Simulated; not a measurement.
# Pt2Ni6, r2SCAN: a self-consistent calculation at fixed positions

Program: an electronic-structure code (development build), plane waves with its own PAW datasets. The cell is a known structure type with other elements put in, at an estimated volume. It was generated, and needn't be a real material.

## Input

Lengths are in Å, energies in eV and positions fractional. Keys for the starting density, mixing and convergence are left out.

```yaml
crystal:
  lattice:
    - [5.70142173, 0.0, 0.0]
    - [-2.85071086, 4.93757928, 0.0]
    - [0.0, 0.0, 5.55080715]
  atoms:
    - { symbol: Pt, position: [0.0, 0.0, 0.0] }
    - { symbol: Pt, position: [0.0, 0.0, 0.5] }
    - { symbol: Ni, position: [0.26, 0.0, 0.25] }
    - { symbol: Ni, position: [0.26, 0.26, 0.75] }
    - { symbol: Ni, position: [0.0, 0.26, 0.25] }
    - { symbol: Ni, position: [0.74, 0.0, 0.75] }
    - { symbol: Ni, position: [0.74, 0.74, 0.25] }
    - { symbol: Ni, position: [0.0, 0.74, 0.75] }
kpoints:
  mp_grid: { grid: [4, 4, 3], shift: [0.0, 0.0, 0.5] }
magnetization:
  spin_polarized: false
scf:
  occupations: { method: fermi_dirac }
  lower_state_search: "off"
hamiltonian:
  pseudopotentials: { kind: paw }
  xc: r2scan
basis:
  ecutwfc: 500
```

## Result

- Free energy: -60120.4902 eV per cell, -7515.0613 eV per atom (its zero depends on the PAW datasets)
- Energy extrapolated to zero smearing: -60120.2736 eV per cell
- Valence electrons: 144
- k-points at the start of the run: 8
- Spin: not polarised

Electrons near each atom are the smooth valence density's integral over a sphere (radii in Å: Pt 1.40, Ni 1.38). The spheres may overlap, only waves up to 11 Å⁻¹ are summed, and the values aren't ionic charges.

| Atom | Electrons |
|---|---|
| Pt 1 | 19.24 |
| Pt 2 | 19.24 |
| Ni 3 | 18.67 |
| Ni 4 | 18.67 |
| Ni 5 | 18.67 |
| Ni 6 | 18.67 |
| Ni 7 | 18.67 |
| Ni 8 | 18.67 |

Long-wave Fourier components of the smooth valence density, as its integral over the cell times exp(-iG·r), in electrons:

| h k l | d, Å | Re | Im |
|---|---|---|---|
| 1 0 0 | 4.938 | 57.6 | 0.00 |
| 1 -1 0 | 4.938 | 57.6 | 0.00 |
| 0 1 0 | 4.938 | 57.6 | 0.00 |
| 1 -2 0 | 2.851 | -8.88 | 0.00 |
| 2 -1 0 | 2.851 | -8.88 | 0.00 |
| 1 1 0 | 2.851 | -8.88 | 0.00 |
| 0 0 2 | 2.775 | -58.5 | 0.00 |
| 1 -2 1 | 2.536 | -52.4 | 0.00 |
| 1 -2 -1 | 2.536 | 52.4 | 0.00 |
| 2 -1 1 | 2.536 | 52.4 | 0.00 |
| 2 -1 -1 | 2.536 | -52.4 | 0.00 |
| 1 1 1 | 2.536 | -52.4 | 0.00 |
| 1 1 -1 | 2.536 | 52.4 | 0.00 |
| 2 0 0 | 2.469 | -7.07 | 0.00 |

This state isn't known to be the ground state.
